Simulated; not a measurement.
# Cu2Ba2Te6Y2, PBE: a self-consistent calculation at fixed positions

Program: an electronic-structure code (development build), plane waves with its own PAW datasets. The cell is strained, with displaced atoms. It was generated, and needn't be a real material.

## Input

Lengths are in Å, energies in eV and positions fractional. Keys for the starting density, mixing and convergence are left out.

```yaml
crystal:
  lattice:
    - [4.346403, 0.023205, -0.045125]
    - [2.134431, -7.431024, -0.036161]
    - [0.11573, -0.020874, -11.416241]
  atoms:
    - { symbol: Cu, position: [0.471767, 0.059395, 0.752463] }
    - { symbol: Cu, position: [0.538801, 0.931866, 0.254001] }
    - { symbol: Ba, position: [0.720242, 0.502494, 0.745688] }
    - { symbol: Ba, position: [0.262106, 0.509382, 0.254778] }
    - { symbol: Te, position: [0.381, 0.273262, 0.941856] }
    - { symbol: Te, position: [0.668912, 0.729765, 0.436631] }
    - { symbol: Te, position: [0.636848, 0.722885, 0.056501] }
    - { symbol: Te, position: [0.382658, 0.28119, 0.558528] }
    - { symbol: "Y", position: [0.992032, 0.990318, 0.003412] }
    - { symbol: "Y", position: [0.999732, 0.005926, 0.499907] }
    - { symbol: Te, position: [0.069044, 0.872779, 0.740708] }
    - { symbol: Te, position: [0.931643, 0.135087, 0.257883] }
kpoints:
  mp_grid: { grid: [4, 3, 2], shift: [0.5, 0.5, 0.0] }
magnetization:
  spin_polarized: false
scf:
  occupations: { method: fermi_dirac }
  lower_state_search: "off"
hamiltonian:
  pseudopotentials: { kind: paw }
  xc: pbe
basis:
  ecutwfc: 420
```

## Result

- Free energy: -74741.3794 eV per cell, -6228.4483 eV per atom (its zero depends on the PAW datasets)
- Energy extrapolated to zero smearing: -74741.3785 eV per cell
- Valence electrons: 176
- k-points at the start of the run: 12
- Spin: not polarised

Electrons near each atom are the smooth valence density's integral over a sphere (radii in Å: Cu 1.40, Ba 1.40, Te 1.40, Y 1.40). The spheres may overlap, only waves up to 11 Å⁻¹ are summed, and the values aren't ionic charges.

| Atom | Electrons |
|---|---|
| Cu 1 | 18.49 |
| Cu 2 | 18.49 |
| Ba 3 | 7.35 |
| Ba 4 | 7.35 |
| Te 5 | 14.20 |
| Te 6 | 14.26 |
| Te 7 | 14.22 |
| Te 8 | 14.22 |
| Y 9 | 8.81 |
| Y 10 | 8.87 |
| Te 11 | 14.32 |
| Te 12 | 14.29 |

Long-wave Fourier components of the smooth valence density, as its integral over the cell times exp(-iG·r), in electrons:

| h k l | d, Å | Re | Im |
|---|---|---|---|
| 0 0 1 | 11.414 | -2.10 | -0.51 |
| 0 1 0 | 7.442 | 46.4 | 1.32 |
| 0 1 1 | 6.245 | 13.0 | 0.97 |
| 0 1 -1 | 6.223 | -14.5 | 0.02 |
| 0 0 2 | 5.707 | -18.8 | 1.68 |
| 0 1 2 | 4.537 | -25.8 | 0.39 |
| 0 1 -2 | 4.521 | -27.8 | -2.34 |
| 1 0 0 | 4.183 | -28.9 | 4.66 |
| 1 1 0 | 4.160 | -24.5 | 3.95 |
| 1 0 1 | 3.952 | 16.2 | -3.21 |
| 1 1 1 | 3.934 | -17.6 | 0.70 |
| 1 0 -1 | 3.904 | -21.7 | 1.34 |
| 1 1 -1 | 3.882 | 17.6 | -3.25 |
| 0 0 3 | 3.805 | 6.32 | -0.68 |

This state isn't known to be the ground state.
